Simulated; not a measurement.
# Lu6Sb2Pt, LDA: a self-consistent calculation at fixed positions

Program: an electronic-structure code (development build), plane waves with its own PAW datasets. The cell is a known structure type with other elements put in, at an estimated volume, with no exact symmetry. It was generated, and needn't be a real material.

## Input

Lengths are in Å, energies in eV and positions fractional. Keys for the starting density, mixing and convergence are left out.

```yaml
crystal:
  lattice:
    - [8.23655787, 0.10565762, 0.13618673]
    - [-4.02677641, 6.85946273, -0.35028627]
    - [0.0701501, -0.16784563, 4.15348243]
  atoms:
    - { symbol: Lu, position: [0.601613, 0.980664, 0.51569] }
    - { symbol: Lu, position: [0.40243, 0.408561, 0.490357] }
    - { symbol: Lu, position: [0.032487, 0.646771, 0.529403] }
    - { symbol: Sb, position: [0.357064, 0.675318, 0.005005] }
    - { symbol: Sb, position: [0.690468, 0.344599, 0.075405] }
    - { symbol: Lu, position: [0.202873, 0.976793, 0.032877] }
    - { symbol: Lu, position: [0.780697, 0.767262, 0.019464] }
    - { symbol: Lu, position: [0.98808, 0.239244, 0.008835] }
    - { symbol: Pt, position: [0.99267, 0.996868, 0.521453] }
kpoints:
  mp_grid: { grid: [3, 3, 4], shift: [0.5, 0.0, 0.5] }
magnetization:
  spin_polarized: false
scf:
  occupations: { method: fermi_dirac }
  lower_state_search: "off"
hamiltonian:
  pseudopotentials: { kind: paw }
  xc: lda
basis:
  ecutwfc: 420
```

## Result

- Free energy: -111880.5857 eV per cell, -12431.1762 eV per atom (its zero depends on the PAW datasets)
- Energy extrapolated to zero smearing: -111880.4288 eV per cell
- Valence electrons: 198
- k-points at the start of the run: 18
- Spin: not polarised

Electrons near each atom are the smooth valence density's integral over a sphere (radii in Å: Lu 1.40, Sb 1.40, Pt 1.40). The spheres may overlap, only waves up to 11 Å⁻¹ are summed, and the values aren't ionic charges.

| Atom | Electrons |
|---|---|
| Lu 1 | 22.81 |
| Lu 2 | 22.78 |
| Lu 3 | 22.90 |
| Sb 4 | 13.29 |
| Sb 5 | 13.24 |
| Lu 6 | 23.07 |
| Lu 7 | 23.07 |
| Lu 8 | 22.96 |
| Pt 9 | 17.21 |

Long-wave Fourier components of the smooth valence density, as its integral over the cell times exp(-iG·r), in electrons:

| h k l | d, Å | Re | Im |
|---|---|---|---|
| 1 0 0 | 7.156 | 22.5 | 0.89 |
| 1 -1 0 | 6.981 | 18.4 | 1.46 |
| 0 1 0 | 6.893 | 19.2 | 13.0 |
| 0 0 1 | 4.141 | 7.43 | -6.85 |
| 2 -1 0 | 4.115 | -8.81 | -15.3 |
| 1 1 0 | 4.061 | 9.11 | 10.7 |
| 1 -2 0 | 3.965 | -14.8 | 6.19 |
| 0 1 -1 | 3.685 | 13.2 | -4.04 |
| 1 -1 1 | 3.678 | 2.56 | -4.53 |
| 1 0 -1 | 3.603 | 16.3 | 1.66 |
| 2 0 0 | 3.578 | 17.3 | -4.26 |
| 1 0 1 | 3.566 | 19.5 | 9.25 |
| 2 -2 0 | 3.491 | 5.98 | -5.14 |
| 1 -1 -1 | 3.455 | 13.6 | 2.45 |

This state isn't known to be the ground state.
